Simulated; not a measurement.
# TiO3Yb, r2SCAN0: a self-consistent calculation at fixed positions

Program: an electronic-structure code (development build), plane waves with its own PAW datasets. The cell is a known structure type with other elements put in, at an estimated volume. It was generated, and needn't be a real material.

## Input

Lengths are in Å, energies in eV and positions fractional. Keys for the starting density, mixing and convergence are left out.

```yaml
crystal:
  lattice:
    - [3.720498, 0.0, 0.0]
    - [0.0, 3.720498, 0.0]
    - [0.0, 0.0, 3.720498]
  atoms:
    - { symbol: Ti, position: [0.5, 0.5, 0.5] }
    - { symbol: O, position: [0.5, 0.5, 0.0] }
    - { symbol: O, position: [0.0, 0.5, 0.5] }
    - { symbol: O, position: [0.5, 0.0, 0.5] }
    - { symbol: Yb, position: [0.0, 0.0, 0.0] }
kpoints:
  mp_grid: { grid: [3, 3, 3], shift: [0, 0, 0] }
magnetization:
  spin_polarized: false
scf:
  occupations: { method: gaussian, width: 0.0145 }
hamiltonian:
  pseudopotentials: { kind: paw }
  xc: r2scan0
basis:
  ecutwfc: 500
```

## Result

The hybrid ran on the mesh above. Its free energy and density were then corrected to a 5×5×5 mesh, by adding the change that an r2SCAN run showed between the two meshes.

- Free energy: -18016.7916 eV per cell, -3603.3583 eV per atom (its zero depends on the PAW datasets)
- Valence electrons: 54
- k-points at the start of the run: 4
- Spin: not polarised

Electrons near each atom are the smooth valence density's integral over a sphere (radii in Å: Ti 1.40, O 0.95, Yb 1.40). The spheres may overlap, only waves up to 11 Å⁻¹ are summed, and the values aren't ionic charges.

| Atom | Electrons |
|---|---|
| Ti 1 | 13.03 |
| O 2 | 5.91 |
| O 3 | 5.91 |
| O 4 | 5.91 |
| Yb 5 | 22.14 |

Long-wave Fourier components of the smooth valence density, as the integral over the cell of the density times exp(-iG·r), in electrons:

| h k l | d, Å | Re | Im |
|---|---|---|---|
| 0 0 1 | 3.720 | 5.15 | 0.00 |
| 0 1 0 | 3.720 | 5.15 | 0.00 |
| 1 0 0 | 3.720 | 5.15 | 0.00 |
| 0 1 1 | 2.631 | 17.5 | 0.00 |
| 0 1 -1 | 2.631 | 17.5 | 0.00 |
| 1 0 1 | 2.631 | 17.5 | 0.00 |
| 1 0 -1 | 2.631 | 17.5 | 0.00 |
| 1 1 0 | 2.631 | 17.5 | 0.00 |
| 1 -1 0 | 2.631 | 17.5 | 0.00 |
| 1 1 1 | 2.148 | 18.0 | 0.00 |
| 1 1 -1 | 2.148 | 18.0 | 0.00 |
| 1 -1 1 | 2.148 | 18.0 | 0.00 |
| 1 -1 -1 | 2.148 | 18.0 | 0.00 |
| 0 0 2 | 1.860 | 23.7 | 0.00 |

This state isn't known to be the ground state.
